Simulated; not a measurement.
# Se4Cu6K2, PBE +U: a self-consistent calculation at fixed positions

Program: an electronic-structure code (development build), plane waves with its own PAW datasets. The cell is a slab in vacuum. It was generated, and needn't be a real material.

## Input

Lengths are in Å, energies in eV and positions fractional. Keys for the starting density, mixing and convergence are left out.

```yaml
crystal:
  lattice:
    - [8.233165, 0.0, 0.0]
    - [-0.082721, 4.067241, 0.0]
    - [0.0, 0.0, 23.24826973]
  atoms:
    - { symbol: Se, position: [0.373664, 0.858206, 0.40106574] }
    - { symbol: Se, position: [0.830188, 0.333519, 0.46621989] }
    - { symbol: Se, position: [0.06969, 0.792468, 0.58938509] }
    - { symbol: Se, position: [0.502917, 0.798561, 0.56823579] }
    - { symbol: Cu, position: [0.932436, 0.288538, 0.6176386] }
    - { symbol: Cu, position: [0.65361, 0.291054, 0.54159325] }
    - { symbol: Cu, position: [0.597668, 0.839532, 0.46919752] }
    - { symbol: Cu, position: [0.608684, 0.385227, 0.39798313] }
    - { symbol: Cu, position: [0.845816, 0.815238, 0.52849619] }
    - { symbol: Cu, position: [0.727161, 0.790686, 0.63438139] }
    - { symbol: K, position: [0.973033, 0.890019, 0.36561861] }
    - { symbol: K, position: [0.222483, 0.332369, 0.49798759] }
kpoints:
  mp_grid: { grid: [3, 5, 1], shift: [0.0, 0.5, 0.0] }
magnetization:
  spin_polarized: false
scf:
  occupations: { method: cold, width: 0.059 }
  lower_state_search: "off"
hamiltonian:
  pseudopotentials: { kind: paw }
  xc: pbe
  hubbard:
    projectors: all-electron-ortho-atomic
    sites: [{ species: Cu, l: d, u_eff: 4.87 }]
efield:
  axis: 3
  dipole_correction: true
basis:
  ecutwfc: 420
```

## Result

- Free energy: -64702.4318 eV per cell, -5391.8693 eV per atom (its zero depends on the PAW datasets)
- Energy extrapolated to zero smearing: -64702.4318 eV per cell
- Valence electrons: 196
- k-points at the start of the run: 8
- Spin: not polarised

Electrons near each atom are the smooth valence density's integral over a sphere (radii in Å: Se 1.40, Cu 1.40, K 1.40). The spheres may overlap, only waves up to 11 Å⁻¹ are summed, and the values aren't ionic charges.

| Atom | Electrons |
|---|---|
| Se 1 | 14.93 |
| Se 2 | 15.20 |
| Se 3 | 15.04 |
| Se 4 | 15.08 |
| Cu 5 | 18.40 |
| Cu 6 | 18.78 |
| Cu 7 | 18.66 |
| Cu 8 | 18.28 |
| Cu 9 | 18.77 |
| Cu 10 | 18.25 |
| K 11 | 7.81 |
| K 12 | 7.89 |

Eigenvalues of the Hubbard occupation matrices (for one spin):

- Cu 5 3d: 0.98 0.98 0.99 1.00 1.00
- Cu 6 3d: 0.97 0.98 0.99 0.99 0.99
- Cu 7 3d: 0.97 0.99 0.99 0.99 0.99
- Cu 8 3d: 0.98 0.99 0.99 1.00 1.00
- Cu 9 3d: 0.97 0.98 0.99 0.99 0.99
- Cu 10 3d: 0.98 0.99 0.99 1.00 1.00

Long-wave Fourier components of the smooth valence density, as its integral over the cell times exp(-iG·r), in electrons:

| h k l | d, Å | Re | Im |
|---|---|---|---|
| 0 0 1 | 23.248 | -168 | 15.9 |
| 0 0 2 | 11.624 | 99.3 | -23.9 |
| 1 0 0 | 8.232 | -10.8 | 67.0 |
| 1 0 1 | 7.759 | -3.03 | -38.3 |
| 1 0 -1 | 7.759 | 27.8 | -77.5 |
| 0 0 3 | 7.749 | -23.2 | 20.9 |
| 1 0 2 | 6.718 | 5.72 | 4.76 |
| 1 0 -2 | 6.718 | -36.0 | 67.4 |
| 0 0 4 | 5.812 | -27.3 | -11.0 |
| 1 0 3 | 5.642 | 1.32 | 15.9 |
| 1 0 -3 | 5.642 | 28.2 | -44.6 |
| 1 0 4 | 4.748 | -9.05 | -12.9 |
| 1 0 -4 | 4.748 | -7.77 | 20.3 |
| 0 0 5 | 4.650 | 38.1 | 1.89 |

This state isn't known to be the ground state.
